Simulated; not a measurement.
# AuGa2, PBE: a self-consistent calculation at fixed positions

Program: an electronic-structure code (development build), plane waves with its own PAW datasets. The cell is strained, with displaced atoms. It was generated, and needn't be a real material.

## Input

Lengths are in Å, energies in eV and positions fractional. Keys for the starting density, mixing and convergence are left out.

```yaml
crystal:
  lattice:
    - [-0.014234, 2.964864, 3.145696]
    - [3.189453, 0.007083, 3.124379]
    - [3.179553, 2.933647, 0.016983]
  atoms:
    - { symbol: Au, position: [0.050163, 0.883156, 0.049373] }
    - { symbol: Ga, position: [0.329773, 0.26704, 0.117444] }
    - { symbol: Ga, position: [0.717776, 0.797886, 0.583426] }
kpoints:
  mp_grid: { grid: [5, 5, 5], shift: [0.0, 0.5, 0.5] }
magnetization:
  spin_polarized: false
scf:
  occupations: { method: methfessel_paxton, width: 0.0556 }
  lower_state_search: "off"
hamiltonian:
  pseudopotentials: { kind: paw }
  xc: pbe
basis:
  ecutwfc: 420
```

## Result

- Free energy: -20713.2783 eV per cell, -6904.4261 eV per atom (its zero depends on the PAW datasets)
- Energy extrapolated to zero smearing: -20713.2782 eV per cell
- Valence electrons: 45
- k-points at the start of the run: 63
- Spin: not polarised

Electrons near each atom are the smooth valence density's integral over a sphere (radii in Å: Au 1.40, Ga 1.40). The spheres may overlap, only waves up to 11 Å⁻¹ are summed, and the values aren't ionic charges.

| Atom | Electrons |
|---|---|
| Au 1 | 18.42 |
| Ga 2 | 12.24 |
| Ga 3 | 12.80 |

Long-wave Fourier components of the smooth valence density, as the integral over the cell of the density times exp(-iG·r), in electrons:

| h k l | d, Å | Re | Im |
|---|---|---|---|
| 1 0 0 | 3.586 | 6.00 | -3.14 |
| 1 1 1 | 3.564 | 19.1 | 5.30 |
| 0 1 0 | 3.552 | 11.7 | 8.57 |
| 0 0 1 | 3.536 | 11.4 | -5.85 |
| 0 1 1 | 3.192 | -2.62 | -7.49 |
| 1 1 0 | 3.126 | -5.75 | 11.2 |
| 1 0 1 | 2.946 | -2.00 | -18.1 |
| 1 0 -1 | 2.235 | 15.0 | -12.9 |
| 1 2 1 | 2.232 | 19.0 | 11.6 |
| 1 -1 0 | 2.173 | 17.2 | -6.14 |
| 2 1 1 | 2.158 | 17.7 | 3.09 |
| 1 1 2 | 2.156 | 8.28 | 11.5 |
| 0 1 -1 | 2.131 | 9.67 | -6.22 |
| 1 -1 -1 | 1.913 | 7.66 | -7.76 |

This state isn't known to be the ground state.
